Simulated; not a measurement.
# CdAg2O6, a composed functional: a self-consistent calculation at fixed positions

Program: an electronic-structure code (development build), plane waves with its own PAW datasets. The cell is a known structure type with other elements put in, at an estimated volume, with no exact symmetry. It was generated, and needn't be a real material.

## Input

Lengths are in Å, energies in eV and positions fractional. Keys for the starting density, mixing and convergence are left out.

```yaml
crystal:
  lattice:
    - [4.95176613, 0.00630724, -0.01054456]
    - [-2.47042085, 4.25738198, -0.00298603]
    - [-0.01062988, -0.0096132, 5.01877722]
  atoms:
    - { symbol: Cd, position: [0.002051, 0.002962, 0.999905] }
    - { symbol: Ag, position: [0.328456, 0.663032, 0.486974] }
    - { symbol: Ag, position: [0.662101, 0.330303, 0.503812] }
    - { symbol: O, position: [0.623262, 0.001337, 0.291481] }
    - { symbol: O, position: [0.006686, 0.626682, 0.299202] }
    - { symbol: O, position: [0.37612, 0.378977, 0.298966] }
    - { symbol: O, position: [0.000527, 0.3783, 0.711417] }
    - { symbol: O, position: [0.373357, 0.001642, 0.713039] }
    - { symbol: O, position: [0.620936, 0.6175, 0.714539] }
kpoints:
  mp_grid: { grid: [4, 4, 4], shift: [0.5, 0.5, 0.0] }
magnetization:
  spin_polarized: false
scf:
  occupations: { method: cold, width: 0.0323 }
  lower_state_search: "off"
hamiltonian:
  pseudopotentials: { kind: paw }
  xc: { exchange: { slater: 0.57, rpbe: 0.43 }, correlation: lyp }
basis:
  ecutwfc: 420
```

## Result

- Free energy: -26442.9722 eV per cell, -2938.1080 eV per atom (its zero depends on the PAW datasets)
- Energy extrapolated to zero smearing: -26442.9722 eV per cell
- Valence electrons: 94
- k-points at the start of the run: 32
- Spin: not polarised

Electrons near each atom are the smooth valence density's integral over a sphere (radii in Å: Cd 1.40, Ag 1.40, O 0.95). The spheres may overlap, only waves up to 11 Å⁻¹ are summed, and the values aren't ionic charges.

| Atom | Electrons |
|---|---|
| Cd 1 | 18.51 |
| Ag 2 | 20.06 |
| Ag 3 | 19.95 |
| O 4 | 5.70 |
| O 5 | 5.74 |
| O 6 | 5.75 |
| O 7 | 5.66 |
| O 8 | 5.66 |
| O 9 | 5.66 |

Long-wave Fourier components of the smooth valence density, as its integral over the cell times exp(-iG·r), in electrons:

| h k l | d, Å | Re | Im |
|---|---|---|---|
| 0 0 1 | 5.019 | -23.1 | -0.63 |
| 1 0 0 | 4.286 | -3.28 | -1.02 |
| 1 -1 0 | 4.277 | -3.33 | -0.15 |
| 0 1 0 | 4.261 | -3.51 | -0.67 |
| 1 0 -1 | 3.268 | 29.0 | 0.08 |
| 1 -1 -1 | 3.258 | 26.4 | -0.23 |
| 0 1 -1 | 3.254 | 26.9 | -0.04 |
| 1 -1 1 | 3.252 | 29.5 | 0.95 |
| 1 0 1 | 3.250 | 26.5 | 0.77 |
| 0 1 1 | 3.242 | 29.6 | 0.24 |
| 0 0 2 | 2.509 | 12.9 | 2.42 |
| 2 -1 0 | 2.476 | 21.6 | 0.80 |
| 1 1 0 | 2.466 | 22.2 | 0.93 |
| 1 -2 0 | 2.461 | 21.7 | -0.01 |

This state isn't known to be the ground state.
